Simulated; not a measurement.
# C2H4Br2F2, PBE: a self-consistent calculation at fixed positions

Program: an electronic-structure code (development build), plane waves with its own PAW datasets. The cell is a known structure type with other elements put in, then strained and with its atoms displaced. It was generated, and needn't be a real material.

## Input

Lengths are in Å, energies in eV and positions fractional. Keys for the starting density, mixing and convergence are left out.

```yaml
crystal:
  lattice:
    - [6.852718, -0.024527, -0.010455]
    - [-0.015032, 4.166053, -0.040826]
    - [-1.595616, -0.041259, 4.873022]
  atoms:
    - { symbol: C, position: [0.18668, 0.85141, 0.359039] }
    - { symbol: C, position: [0.807609, 0.36569, 0.640788] }
    - { symbol: H, position: [0.152807, 0.618752, 0.306061] }
    - { symbol: H, position: [0.852724, 0.10489, 0.709754] }
    - { symbol: H, position: [0.264345, 0.889848, 0.568683] }
    - { symbol: H, position: [0.741895, 0.380835, 0.437784] }
    - { symbol: Br, position: [0.36826, 0.999109, 0.165404] }
    - { symbol: Br, position: [0.62947, 0.509246, 0.832519] }
    - { symbol: F, position: [0.009455, 0.056004, 0.267613] }
    - { symbol: F, position: [0.982861, 0.557071, 0.74243] }
kpoints:
  mp_grid: { grid: [3, 4, 4], shift: [0.5, 0.0, 0.5] }
magnetization:
  spin_polarized: false
scf:
  occupations: { method: fermi_dirac, width: 0.033 }
  lower_state_search: "off"
hamiltonian:
  pseudopotentials: { kind: paw }
  xc: pbe
basis:
  ecutwfc: 420
```

## Result

- Free energy: -7747.3756 eV per cell, -774.7376 eV per atom (its zero depends on the PAW datasets)
- Energy extrapolated to zero smearing: -7747.3756 eV per cell
- Valence electrons: 40
- k-points at the start of the run: 24
- Spin: not polarised

Electrons near each atom are the smooth valence density's integral over a sphere (radii in Å: C 1.06, H 0.66, Br 1.40, F 0.96). The spheres may overlap, only waves up to 11 Å⁻¹ are summed, and the values aren't ionic charges.

| Atom | Electrons |
|---|---|
| C 1 | 4.59 |
| C 2 | 4.69 |
| H 3 | 0.99 |
| H 4 | 0.80 |
| H 5 | 0.93 |
| H 6 | 1.00 |
| Br 7 | 6.21 |
| Br 8 | 6.26 |
| F 9 | 6.75 |
| F 10 | 6.81 |

Long-wave Fourier components of the smooth valence density, as its integral over the cell times exp(-iG·r), in electrons:

| h k l | d, Å | Re | Im |
|---|---|---|---|
| 1 0 0 | 6.509 | 8.83 | 0.30 |
| 0 0 1 | 4.870 | -1.99 | 0.12 |
| 1 0 -1 | 4.661 | 6.28 | 0.09 |
| 0 1 0 | 4.165 | -0.09 | 0.49 |
| 1 -1 0 | 3.529 | -4.87 | -9.29 |
| 1 1 0 | 3.488 | 5.00 | -9.22 |
| 1 0 1 | 3.420 | -13.9 | -0.11 |
| 2 0 0 | 3.254 | 5.26 | 0.45 |
| 2 0 -1 | 3.209 | 2.32 | 0.19 |
| 0 1 -1 | 3.196 | 0.48 | 16.8 |
| 0 1 1 | 3.135 | -0.85 | -16.3 |
| 1 1 -1 | 3.120 | -1.68 | 7.38 |
| 1 -1 -1 | 3.091 | 0.37 | 6.83 |
| 1 -1 1 | 2.670 | 4.97 | -6.21 |

This state isn't known to be the ground state.
